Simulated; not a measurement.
# FeIr5, a composed functional: a self-consistent calculation at fixed positions

Program: an electronic-structure code (development build), plane waves with its own PAW datasets. The cell is a known structure type with other elements put in, at an estimated volume. It was generated, and needn't be a real material.

## Input

Lengths are in Å, energies in eV and positions fractional. Keys for the starting density, mixing and convergence are left out.

```yaml
crystal:
  lattice:
    - [2.475168, 4.287116, 0.0]
    - [-2.475168, 4.287116, 0.0]
    - [0.0, 0.0, 3.853725]
  atoms:
    - { symbol: Fe, position: [0.0, 0.0, 0.0] }
    - { symbol: Ir, position: [0.3333, 0.3334, 0.0] }
    - { symbol: Ir, position: [0.6666, 0.6667, 0.0] }
    - { symbol: Ir, position: [0.5, 0.5, 0.5] }
    - { symbol: Ir, position: [0.5, 0.0, 0.5] }
    - { symbol: Ir, position: [0.0, 0.5, 0.5] }
kpoints:
  mp_grid: { grid: [4, 4, 5], shift: [0.0, 0.0, 0.0] }
magnetization:
  spin_polarized: false
scf:
  occupations: { method: gaussian, width: 0.011 }
  lower_state_search: "off"
hamiltonian:
  pseudopotentials: { kind: paw }
  xc: { exchange: { slater: 0.26, b88: 0.74 }, correlation: pbe }
basis:
  ecutwfc: 420
```

## Result

- Free energy: -63805.9486 eV per cell, -10634.3248 eV per atom (its zero depends on the PAW datasets)
- Energy extrapolated to zero smearing: -63805.9480 eV per cell
- Valence electrons: 101
- k-points at the start of the run: 21
- Spin: not polarised

Electrons near each atom are the smooth valence density's integral over a sphere (radii in Å: Fe 1.40, Ir 1.40). The spheres may overlap, only waves up to 11 Å⁻¹ are summed, and the values aren't ionic charges.

| Atom | Electrons |
|---|---|
| Fe 1 | 15.26 |
| Ir 2 | 16.98 |
| Ir 3 | 16.98 |
| Ir 4 | 17.07 |
| Ir 5 | 17.07 |
| Ir 6 | 17.07 |

Long-wave Fourier components of the smooth valence density, as its integral over the cell times exp(-iG·r), in electrons:

| h k l | d, Å | Re | Im |
|---|---|---|---|
| 0 1 0 | 4.287 | -12.3 | 0.00 |
| 1 0 0 | 4.287 | -12.3 | 0.00 |
| 1 1 0 | 4.287 | -12.3 | 0.00 |
| 0 0 1 | 3.854 | 0.70 | 0.00 |
| 0 1 1 | 2.866 | 11.0 | 0.00 |
| 0 1 -1 | 2.866 | 11.0 | 0.00 |
| 1 0 1 | 2.866 | 11.0 | 0.00 |
| 1 0 -1 | 2.866 | 11.0 | 0.00 |
| 1 1 1 | 2.866 | 11.1 | 0.00 |
| 1 1 -1 | 2.866 | 11.1 | 0.00 |
| 1 -1 0 | 2.475 | 17.9 | 0.01 |
| 1 2 0 | 2.475 | 17.9 | -0.01 |
| 2 1 0 | 2.475 | 17.9 | 0.01 |
| 0 2 0 | 2.144 | 21.8 | 0.00 |

This state isn't known to be the ground state.
